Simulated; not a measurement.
# Sc2N2, PBE: a self-consistent calculation at fixed positions

Program: an electronic-structure code (development build), plane waves with its own PAW datasets. The cell is disordered. It was generated, and needn't be a real material.

## Input

Lengths are in Å, energies in eV and positions fractional. Keys for the starting density, mixing and convergence are left out.

```yaml
crystal:
  lattice:
    - [3.923731, 0.262707, 0.715273]
    - [-0.125173, 3.692645, -0.460381]
    - [0.162519, -0.411626, 3.379095]
  atoms:
    - { symbol: Sc, position: [0.903938, 0.27037, 0.659601] }
    - { symbol: Sc, position: [0.500017, 0.876114, 0.175418] }
    - { symbol: "N", position: [0.977944, 0.691185, 0.307858] }
    - { symbol: "N", position: [0.258451, 0.354353, 0.067124] }
kpoints:
  mp_grid: { grid: [5, 5, 6], shift: [0.5, 0.5, 0.5] }
magnetization:
  spin_polarized: false
scf:
  occupations: { method: fermi_dirac }
  lower_state_search: "off"
hamiltonian:
  pseudopotentials: { kind: paw }
  xc: pbe
basis:
  ecutwfc: 420
```

## Result

- Free energy: -5041.0032 eV per cell, -1260.2508 eV per atom (its zero depends on the PAW datasets)
- Energy extrapolated to zero smearing: -5040.9655 eV per cell
- Valence electrons: 32
- k-points at the start of the run: 75
- Spin: not polarised

Electrons near each atom are the smooth valence density's integral over a sphere (radii in Å: Sc 1.40, N 1.02). The spheres may overlap, only waves up to 11 Å⁻¹ are summed, and the values aren't ionic charges.

| Atom | Electrons |
|---|---|
| Sc 1 | 10.12 |
| Sc 2 | 10.13 |
| N 3 | 4.98 |
| N 4 | 4.95 |

Long-wave Fourier components of the smooth valence density, as the integral over the cell of the density times exp(-iG·r), in electrons:

| h k l | d, Å | Re | Im |
|---|---|---|---|
| 1 0 0 | 3.894 | 2.35 | 0.93 |
| 0 1 0 | 3.603 | 0.65 | -1.56 |
| 0 0 1 | 3.220 | 1.35 | -5.09 |
| 1 0 1 | 2.812 | -10.6 | 1.75 |
| 0 1 -1 | 2.773 | -9.58 | 4.35 |
| 1 1 0 | 2.737 | -5.49 | -4.72 |
| 1 -1 0 | 2.561 | -5.59 | 6.61 |
| 1 -1 1 | 2.429 | 0.58 | 1.78 |
| 1 0 -1 | 2.245 | -2.43 | -9.24 |
| 0 1 1 | 2.147 | 8.65 | -0.76 |
| 1 1 -1 | 2.120 | -6.57 | -4.92 |
| 1 1 1 | 2.052 | -0.74 | 7.15 |
| 2 0 0 | 1.947 | 5.29 | 4.50 |
| 2 0 1 | 1.862 | -3.49 | -4.91 |

This state isn't known to be the ground state.
